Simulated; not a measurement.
# Sm4In2, PBE: a self-consistent calculation at fixed positions

Program: an electronic-structure code (development build), plane waves with its own PAW datasets. The cell is a known structure type with other elements put in, then strained and with its atoms displaced. It was generated, and needn't be a real material.

## Input

Lengths are in Å, energies in eV and positions fractional. Keys for the starting density, mixing and convergence are left out.

```yaml
crystal:
  lattice:
    - [5.605087, -0.000246, 0.007745]
    - [-2.802756, 4.847518, 0.010151]
    - [0.009793, 0.020475, 7.078525]
  atoms:
    - { symbol: Sm, position: [0.30501, 0.688549, 0.771268] }
    - { symbol: Sm, position: [0.653884, 0.342955, 0.240896] }
    - { symbol: In, position: [0.368185, 0.68205, 0.250763] }
    - { symbol: In, position: [0.695807, 0.325346, 0.811299] }
    - { symbol: Sm, position: [0.912471, 0.922954, 0.973203] }
    - { symbol: Sm, position: [0.975054, 0.015121, 0.48296] }
kpoints:
  mp_grid: { grid: [4, 4, 3], shift: [0.5, 0.0, 0.5] }
magnetization:
  spin_polarized: false
scf:
  occupations: { method: fermi_dirac }
  lower_state_search: "off"
hamiltonian:
  pseudopotentials: { kind: paw }
  xc: pbe
basis:
  ecutwfc: 420
```

## Result

- Free energy: -44157.1541 eV per cell, -7359.5257 eV per atom (its zero depends on the PAW datasets)
- Energy extrapolated to zero smearing: -44155.5836 eV per cell
- Valence electrons: 90
- k-points at the start of the run: 24
- Spin: not polarised

Electrons near each atom are the smooth valence density's integral over a sphere (radii in Å: Sm 1.40, In 1.40). The spheres may overlap, only waves up to 11 Å⁻¹ are summed, and the values aren't ionic charges.

| Atom | Electrons |
|---|---|
| Sm 1 | 13.72 |
| Sm 2 | 13.72 |
| In 3 | 11.52 |
| In 4 | 11.58 |
| Sm 5 | 13.75 |
| Sm 6 | 13.66 |

Long-wave Fourier components of the smooth valence density, as its integral over the cell times exp(-iG·r), in electrons:

| h k l | d, Å | Re | Im |
|---|---|---|---|
| 0 0 1 | 7.078 | 6.93 | -0.10 |
| 1 -1 0 | 4.853 | -0.86 | 2.68 |
| 1 0 0 | 4.852 | 0.86 | 9.04 |
| 0 1 0 | 4.847 | 2.55 | 5.91 |
| 1 0 1 | 4.012 | -0.36 | 12.9 |
| 0 1 1 | 4.010 | -7.51 | 6.03 |
| 1 -1 -1 | 4.003 | -1.37 | 1.38 |
| 1 -1 1 | 4.002 | -5.60 | -9.84 |
| 1 0 -1 | 3.992 | -6.69 | 0.07 |
| 0 1 -1 | 3.989 | -0.05 | 1.35 |
| 0 0 2 | 3.539 | -15.3 | 13.0 |
| 1 0 2 | 2.867 | 25.0 | 8.65 |
| 0 1 2 | 2.866 | 28.2 | 1.88 |
| 1 -1 -2 | 2.860 | 30.2 | 2.27 |

This state isn't known to be the ground state.
